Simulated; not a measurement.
# TbBeO6K2, r2SCAN: a self-consistent calculation at fixed positions

Program: an electronic-structure code (development build), plane waves with its own PAW datasets. The cell is a known structure type with other elements put in, then strained and with its atoms displaced. It was generated, and needn't be a real material.

## Input

Lengths are in Å, energies in eV and positions fractional. Keys for the starting density, mixing and convergence are left out.

```yaml
crystal:
  lattice:
    - [-0.042824, 3.880766, 3.891653]
    - [3.911204, -0.039677, 3.888506]
    - [4.077424, 4.04384, -0.205898]
  atoms:
    - { symbol: Tb, position: [0.507316, 0.503129, 0.484988], spin: 6.0 }
    - { symbol: Be, position: [0.992069, 0.018367, 0.999427] }
    - { symbol: O, position: [0.761033, 0.234291, 0.241521] }
    - { symbol: O, position: [0.226273, 0.759851, 0.245389] }
    - { symbol: O, position: [0.218676, 0.766792, 0.769545] }
    - { symbol: O, position: [0.757664, 0.247246, 0.752564] }
    - { symbol: O, position: [0.236346, 0.209207, 0.787753] }
    - { symbol: O, position: [0.759808, 0.77642, 0.227421] }
    - { symbol: K, position: [0.240095, 0.277855, 0.240722] }
    - { symbol: K, position: [0.741821, 0.740789, 0.740952] }
kpoints:
  mp_grid: { grid: [4, 4, 4], shift: [0.0, 0.5, 0.5] }
magnetization:
  spin_polarized: true
scf:
  occupations: { method: fermi_dirac }
hamiltonian:
  pseudopotentials: { kind: paw }
  xc: r2scan
total_charge: -1
basis:
  ecutwfc: 500
```

## Result

- Free energy: -16540.1380 eV per cell, -1654.0138 eV per atom (its zero depends on the PAW datasets)
- Energy extrapolated to zero smearing: -16540.0585 eV per cell
- Valence electrons: 76
- k-points at the start of the run: 32
- Spin: collinear
- Total spin moment of the cell: about 4.0 μB

Electrons near each atom are the smooth valence density's integral over a sphere (radii in Å: Tb 1.40, Be 1.31, O 0.95, K 1.40). The spheres may overlap, only waves up to 11 Å⁻¹ are summed, and the values aren't ionic charges. The spin moments are the program's own, from other spheres that don't overlap.

| Atom | Electrons | Spin moment, μB |
|---|---|---|
| Tb 1 | 17.34 | 6.35 |
| Be 2 | 2.85 | 0.01 |
| O 3 | 5.66 | -0.25 |
| O 4 | 5.63 | -0.34 |
| O 5 | 5.55 | -0.54 |
| O 6 | 5.63 | -0.33 |
| O 7 | 5.59 | -0.48 |
| O 8 | 5.62 | -0.37 |
| K 9 | 7.95 | 0.00 |
| K 10 | 7.95 | 0.01 |

Long-wave Fourier components of the smooth valence density, as its integral over the cell times exp(-iG·r), in electrons:

| h k l | d, Å | Re | Im |
|---|---|---|---|
| 0 0 1 | 4.821 | -10.6 | -1.58 |
| 1 0 0 | 4.566 | -10.3 | 0.95 |
| 0 1 0 | 4.563 | -11.4 | 0.33 |
| 1 1 1 | 4.502 | -9.59 | -0.37 |
| 0 1 1 | 4.010 | 12.6 | 1.14 |
| 1 1 0 | 3.985 | 12.8 | -0.59 |
| 1 0 1 | 3.977 | 12.4 | -1.37 |
| 1 0 -1 | 2.902 | 13.0 | -2.51 |
| 0 1 -1 | 2.888 | 13.0 | -2.66 |
| 1 1 2 | 2.866 | 12.3 | 1.80 |
| 1 -1 0 | 2.784 | 11.9 | -0.60 |
| 1 2 1 | 2.757 | 12.0 | -0.54 |
| 2 1 1 | 2.748 | 11.8 | 0.68 |
| 0 1 2 | 2.482 | -9.09 | -1.45 |

A later search on this cell and these settings reached a state 7.6 meV per atom lower, so the state above isn't the ground state. An open f shell has many self-consistent states, and a run often ends in a higher one.
